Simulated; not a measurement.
# FeF6Rb2Na, PBE: a self-consistent calculation at fixed positions

Program: an electronic-structure code (development build), plane waves with its own PAW datasets. The cell is strained, with displaced atoms. It was generated, and needn't be a real material.

## Input

Lengths are in Å, energies in eV and positions fractional. Keys for the starting density, mixing and convergence are left out.

```yaml
crystal:
  lattice:
    - [0.012344, 4.095185, 4.098593]
    - [4.103484, 0.006218, 4.10472]
    - [4.099849, 4.097677, 0.009853]
  atoms:
    - { symbol: Fe, position: [0.997694, 0.003287, 0.006784] }
    - { symbol: F, position: [0.772282, 0.226227, 0.224301] }
    - { symbol: F, position: [0.232327, 0.774058, 0.221357] }
    - { symbol: F, position: [0.22883, 0.762553, 0.769829] }
    - { symbol: F, position: [0.768966, 0.2186, 0.779188] }
    - { symbol: F, position: [0.230995, 0.226549, 0.769233] }
    - { symbol: F, position: [0.774945, 0.76902, 0.226573] }
    - { symbol: Rb, position: [0.25027, 0.258541, 0.235049] }
    - { symbol: Rb, position: [0.737974, 0.754484, 0.757671] }
    - { symbol: Na, position: [0.498414, 0.501052, 0.494819] }
kpoints:
  mp_grid: { grid: [4, 4, 4], shift: [0.5, 0.0, 0.5] }
magnetization:
  spin_polarized: false
scf:
  occupations: { method: fermi_dirac }
  lower_state_search: "off"
hamiltonian:
  pseudopotentials: { kind: paw }
  xc: pbe
basis:
  ecutwfc: 420
```

## Result

- Free energy: -17359.8468 eV per cell, -1735.9847 eV per atom (its zero depends on the PAW datasets)
- Energy extrapolated to zero smearing: -17359.7141 eV per cell
- Valence electrons: 85
- k-points at the start of the run: 32
- Spin: not polarised

Electrons near each atom are the smooth valence density's integral over a sphere (radii in Å: Fe 1.40, F 0.96, Rb 1.40, Na 1.40). The spheres may overlap, only waves up to 11 Å⁻¹ are summed, and the values aren't ionic charges.

| Atom | Electrons |
|---|---|
| Fe 1 | 17.10 |
| F 2 | 6.75 |
| F 3 | 6.74 |
| F 4 | 6.71 |
| F 5 | 6.73 |
| F 6 | 6.73 |
| F 7 | 6.73 |
| Rb 8 | 7.50 |
| Rb 9 | 7.50 |
| Na 10 | 8.54 |

Long-wave Fourier components of the smooth valence density, as its integral over the cell times exp(-iG·r), in electrons:

| h k l | d, Å | Re | Im |
|---|---|---|---|
| 1 1 1 | 4.740 | 10.4 | -0.77 |
| 0 1 0 | 4.730 | 11.1 | -0.06 |
| 0 0 1 | 4.724 | 12.6 | -0.71 |
| 1 0 0 | 4.721 | 10.3 | 0.03 |
| 1 1 0 | 4.097 | 21.7 | 0.68 |
| 0 1 1 | 4.096 | 21.7 | -0.47 |
| 1 0 1 | 4.093 | 21.8 | -0.55 |
| 1 2 1 | 2.902 | 15.5 | -1.45 |
| 1 1 2 | 2.898 | 15.6 | -0.88 |
| 2 1 1 | 2.897 | 15.4 | 0.84 |
| 0 1 -1 | 2.894 | 15.8 | -0.60 |
| 1 -1 0 | 2.892 | 15.5 | 1.46 |
| 1 0 -1 | 2.891 | 15.5 | 1.13 |
| 1 2 2 | 2.474 | 3.34 | -1.79 |

This state isn't known to be the ground state.
